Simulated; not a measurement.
# Cd2I4TmBi2BrO4, r2SCAN: a self-consistent calculation at fixed positions

Program: an electronic-structure code (development build), plane waves with its own PAW datasets. The cell is a stack of two films. It was generated, and needn't be a real material.

## Input

Lengths are in Å, energies in eV and positions fractional. Keys for the starting density, mixing and convergence are left out.

```yaml
crystal:
  lattice:
    - [4.077757, -0.00613, -0.002162]
    - [-1.085884, 11.78911, -0.034051]
    - [-0.004392, -0.024434, 8.326789]
  atoms:
    - { symbol: Cd, position: [0.272366, 0.64043, 0.224179] }
    - { symbol: Cd, position: [0.526687, 0.153343, 0.135776] }
    - { symbol: I, position: [0.456262, 0.992464, 0.438897] }
    - { symbol: I, position: [0.711287, 0.506918, 0.341959] }
    - { symbol: I, position: [0.075944, 0.246945, 0.387347] }
    - { symbol: I, position: [0.851112, 0.780287, 0.115149] }
    - { symbol: Tm, position: [0.236459, 0.050482, 0.846644] }
    - { symbol: Bi, position: [0.729721, 0.78348, 0.677328] }
    - { symbol: Bi, position: [0.745751, 0.324409, 0.669296] }
    - { symbol: Br, position: [0.230875, 0.555057, 0.850281] }
    - { symbol: O, position: [0.23027, 0.906177, 0.674432] }
    - { symbol: O, position: [0.73974, 0.907105, 0.841361] }
    - { symbol: O, position: [0.228077, 0.200775, 0.675871] }
    - { symbol: O, position: [0.748987, 0.197383, 0.838959] }
kpoints:
  mp_grid: { grid: [5, 2, 2], shift: [0.0, 0.5, 0.0] }
magnetization:
  spin_polarized: false
scf:
  occupations: { method: fermi_dirac }
  lower_state_search: standard
hamiltonian:
  pseudopotentials: { kind: paw }
  xc: r2scan
basis:
  ecutwfc: 500
```

## Result

- Free energy: -89458.0510 eV per cell, -6389.8608 eV per atom (its zero depends on the PAW datasets)
- Energy extrapolated to zero smearing: -89457.8583 eV per cell
- Valence electrons: 192
- k-points at the start of the run: 10
- Spin: not polarised

Electrons near each atom are the smooth valence density's integral over a sphere (radii in Å: Cd 1.40, I 1.40, Tm 1.40, Bi 1.40, Br 1.40, O 0.95). The spheres may overlap, only waves up to 11 Å⁻¹ are summed, and the values aren't ionic charges.

| Atom | Electrons |
|---|---|
| Cd 1 | 18.72 |
| Cd 2 | 18.59 |
| I 3 | 14.98 |
| I 4 | 15.18 |
| I 5 | 15.12 |
| I 6 | 15.16 |
| Tm 7 | 20.74 |
| Bi 8 | 12.67 |
| Bi 9 | 12.65 |
| Br 10 | 6.01 |
| O 11 | 5.57 |
| O 12 | 5.66 |
| O 13 | 5.54 |
| O 14 | 5.59 |

Long-wave Fourier components of the smooth valence density, as its integral over the cell times exp(-iG·r), in electrons:

| h k l | d, Å | Re | Im |
|---|---|---|---|
| 0 1 0 | 11.787 | 27.2 | -7.93 |
| 0 0 1 | 8.327 | -3.36 | -5.53 |
| 0 1 -1 | 6.820 | 1.32 | -17.5 |
| 0 1 1 | 6.782 | 21.3 | 40.4 |
| 0 2 0 | 5.894 | -10.9 | -26.1 |
| 0 2 -1 | 4.824 | 23.5 | -29.4 |
| 0 2 1 | 4.797 | -33.2 | -18.6 |
| 0 0 2 | 4.163 | -39.8 | 5.35 |
| 1 0 0 | 4.060 | -12.7 | -1.92 |
| 1 -1 0 | 3.954 | -6.65 | -22.3 |
| 0 1 -2 | 3.933 | -6.01 | -12.0 |
| 0 3 0 | 3.929 | -7.19 | 7.70 |
| 0 1 2 | 3.918 | 31.2 | -2.82 |
| 1 1 0 | 3.733 | -19.4 | -12.4 |

This state isn't known to be the ground state.
